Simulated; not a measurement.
# IO6Yb2Zn, a composed functional: a self-consistent calculation at fixed positions

Program: an electronic-structure code (development build), plane waves with its own PAW datasets. The cell is a known structure type with other elements put in, then strained and with its atoms displaced. It was generated, and needn't be a real material.

## Input

Lengths are in Å, energies in eV and positions fractional. Keys for the starting density, mixing and convergence are left out.

```yaml
crystal:
  lattice:
    - [0.07644, 5.88684, -0.149542]
    - [5.729641, 0.07644, 0.090377]
    - [2.838193, 3.088939, -4.129229]
  atoms:
    - { symbol: I, position: [0.506644, 0.504411, 0.991413] }
    - { symbol: O, position: [0.258808, 0.261522, 0.488685] }
    - { symbol: O, position: [0.751182, 0.738485, 0.509072] }
    - { symbol: O, position: [0.211593, 0.30897, 0.996132] }
    - { symbol: O, position: [0.270888, 0.789348, 0.997979] }
    - { symbol: O, position: [0.775509, 0.709602, 0.994431] }
    - { symbol: O, position: [0.702348, 0.24078, 0.011813] }
    - { symbol: Yb, position: [0.752403, 0.24683, 0.497796] }
    - { symbol: Yb, position: [0.222384, 0.728502, 0.541232] }
    - { symbol: Zn, position: [0.001444, 0.000531, 0.999555] }
kpoints:
  mp_grid: { grid: [4, 4, 5], shift: [0.5, 0.0, 0.0] }
magnetization:
  spin_polarized: false
scf:
  occupations: { method: fermi_dirac }
  lower_state_search: standard
hamiltonian:
  pseudopotentials: { kind: paw }
  xc: { exchange: r2scan, correlation: pbesol }
basis:
  ecutwfc: 500
```

## Result

- Free energy: -41923.1923 eV per cell, -4192.3192 eV per atom (its zero depends on the PAW datasets)
- Energy extrapolated to zero smearing: -41923.0454 eV per cell
- Valence electrons: 113
- k-points at the start of the run: 40
- Spin: not polarised

Electrons near each atom are the smooth valence density's integral over a sphere (radii in Å: I 1.40, O 0.95, Yb 1.40, Zn 1.40). The spheres may overlap, only waves up to 11 Å⁻¹ are summed, and the values aren't ionic charges.

| Atom | Electrons |
|---|---|
| I 1 | 15.72 |
| O 2 | 5.71 |
| O 3 | 5.74 |
| O 4 | 5.71 |
| O 5 | 5.70 |
| O 6 | 5.73 |
| O 7 | 5.80 |
| Yb 8 | 21.80 |
| Yb 9 | 21.82 |
| Zn 10 | 11.47 |

Long-wave Fourier components of the smooth valence density, as its integral over the cell times exp(-iG·r), in electrons:

| h k l | d, Å | Re | Im |
|---|---|---|---|
| 1 0 1 | 4.898 | -1.52 | -0.30 |
| 0 1 0 | 4.766 | -7.76 | 0.22 |
| 1 0 0 | 4.662 | 0.47 | 0.51 |
| 0 1 1 | 4.622 | -8.12 | -0.16 |
| 1 1 1 | 4.160 | -6.28 | -2.42 |
| 0 0 1 | 4.094 | -5.11 | 5.22 |
| 1 -1 0 | 4.047 | -7.00 | -1.55 |
| 1 -1 1 | 2.967 | 40.2 | -3.65 |
| 2 0 1 | 2.940 | 42.9 | -1.77 |
| 1 1 2 | 2.937 | 40.8 | -3.38 |
| 1 1 0 | 2.899 | 39.8 | 4.57 |
| 0 2 1 | 2.863 | 43.0 | 3.52 |
| 1 -1 -1 | 2.797 | 38.6 | 2.26 |
| 2 1 2 | 2.541 | -6.18 | -0.19 |

This state isn't known to be the ground state.
